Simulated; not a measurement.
# Fe4Na4O8, PBE +U: a self-consistent calculation at fixed positions

Program: an electronic-structure code (development build), plane waves with its own PAW datasets. The cell matches entry 1008927 of the Crystallography Open Database, at 0.970 times its volume per atom.

## Input

Lengths are in Å, energies in eV and positions fractional. Keys for the starting density, mixing and convergence are left out.

```yaml
crystal:
  lattice:
    - [5.61523856, 0.0, 0.0]
    - [0.0, 7.06458786, 0.0]
    - [0.0, 0.0, 5.32319071]
  atoms:
    - { symbol: Fe, position: [0.062, 0.13, 0.0] }
    - { symbol: Fe, position: [0.938, 0.87, 0.5] }
    - { symbol: Fe, position: [0.438, 0.63, 0.5] }
    - { symbol: Fe, position: [0.562, 0.37, 0.0] }
    - { symbol: Na, position: [0.416, 0.151, 0.489] }
    - { symbol: Na, position: [0.584, 0.849, 0.989] }
    - { symbol: Na, position: [0.084, 0.651, 0.989] }
    - { symbol: Na, position: [0.916, 0.349, 0.489] }
    - { symbol: O, position: [0.043, 0.084, 0.339] }
    - { symbol: O, position: [0.957, 0.916, 0.839] }
    - { symbol: O, position: [0.457, 0.584, 0.839] }
    - { symbol: O, position: [0.543, 0.416, 0.339] }
    - { symbol: O, position: [0.38, 0.153, 0.927] }
    - { symbol: O, position: [0.62, 0.847, 0.427] }
    - { symbol: O, position: [0.12, 0.653, 0.427] }
    - { symbol: O, position: [0.88, 0.347, 0.927] }
kpoints:
  mp_grid: { grid: [3, 3, 4], shift: [0.0, 0.0, 0.0] }
magnetization:
  spin_polarized: true
scf:
  occupations: { method: fermi_dirac }
hamiltonian:
  pseudopotentials: { kind: paw }
  xc: pbe
  hubbard:
    projectors: all-electron-ortho-atomic
    sites: [{ species: Fe, l: d, u_eff: 6.12 }]
basis:
  ecutwfc: 420
```

## Result

- Free energy: -28399.9971 eV per cell, -1774.9998 eV per atom (its zero depends on the PAW datasets)
- Energy extrapolated to zero smearing: -28399.9971 eV per cell
- Valence electrons: 148
- k-points at the start of the run: 19 (the crystal's symmetry wasn't imposed)
- Spin: collinear
- Total spin moment of the cell: about 0.0 μB

Electrons near each atom are the smooth valence density's integral over a sphere (radii in Å: Fe 1.40, Na 1.40, O 0.95). The spheres may overlap, only waves up to 11 Å⁻¹ are summed, and the values aren't ionic charges. The spin moments are the program's own, from other spheres that don't overlap.

| Atom | Electrons | Spin moment, μB |
|---|---|---|
| Fe 1 | 16.48 | -3.65 |
| Fe 2 | 16.48 | 3.65 |
| Fe 3 | 16.48 | -3.65 |
| Fe 4 | 16.48 | 3.65 |
| Na 5 | 8.48 | 0.00 |
| Na 6 | 8.48 | 0.00 |
| Na 7 | 8.48 | 0.00 |
| Na 8 | 8.48 | 0.00 |
| O 9 | 5.79 | 0.00 |
| O 10 | 5.79 | 0.00 |
| O 11 | 5.79 | 0.00 |
| O 12 | 5.79 | 0.00 |
| O 13 | 5.74 | -0.01 |
| O 14 | 5.74 | 0.01 |
| O 15 | 5.74 | -0.01 |
| O 16 | 5.74 | 0.01 |

Long-wave Fourier components of the smooth valence density, as its integral over the cell times exp(-iG·r), in electrons:

| h k l | d, Å | Re | Im |
|---|---|---|---|
| 1 1 0 | 4.396 | 26.9 | 0.00 |
| 1 -1 0 | 4.396 | 26.9 | 0.00 |
| 0 1 1 | 4.251 | -3.09 | -23.5 |
| 0 1 -1 | 4.251 | 3.09 | -23.5 |
| 0 2 0 | 3.532 | -9.09 | 0.00 |
| 1 1 1 | 3.389 | -1.03 | -8.57 |
| 1 1 -1 | 3.389 | 1.03 | -8.57 |
| 1 -1 1 | 3.389 | -1.03 | -8.57 |
| 1 -1 -1 | 3.389 | 1.03 | -8.57 |
| 1 2 0 | 2.990 | -45.7 | 0.00 |
| 1 -2 0 | 2.990 | 45.7 | 0.00 |
| 2 0 0 | 2.808 | 59.5 | 0.00 |
| 0 0 2 | 2.662 | 69.4 | 32.0 |
| 2 1 0 | 2.609 | 6.08 | 0.00 |

This state isn't known to be the ground state.
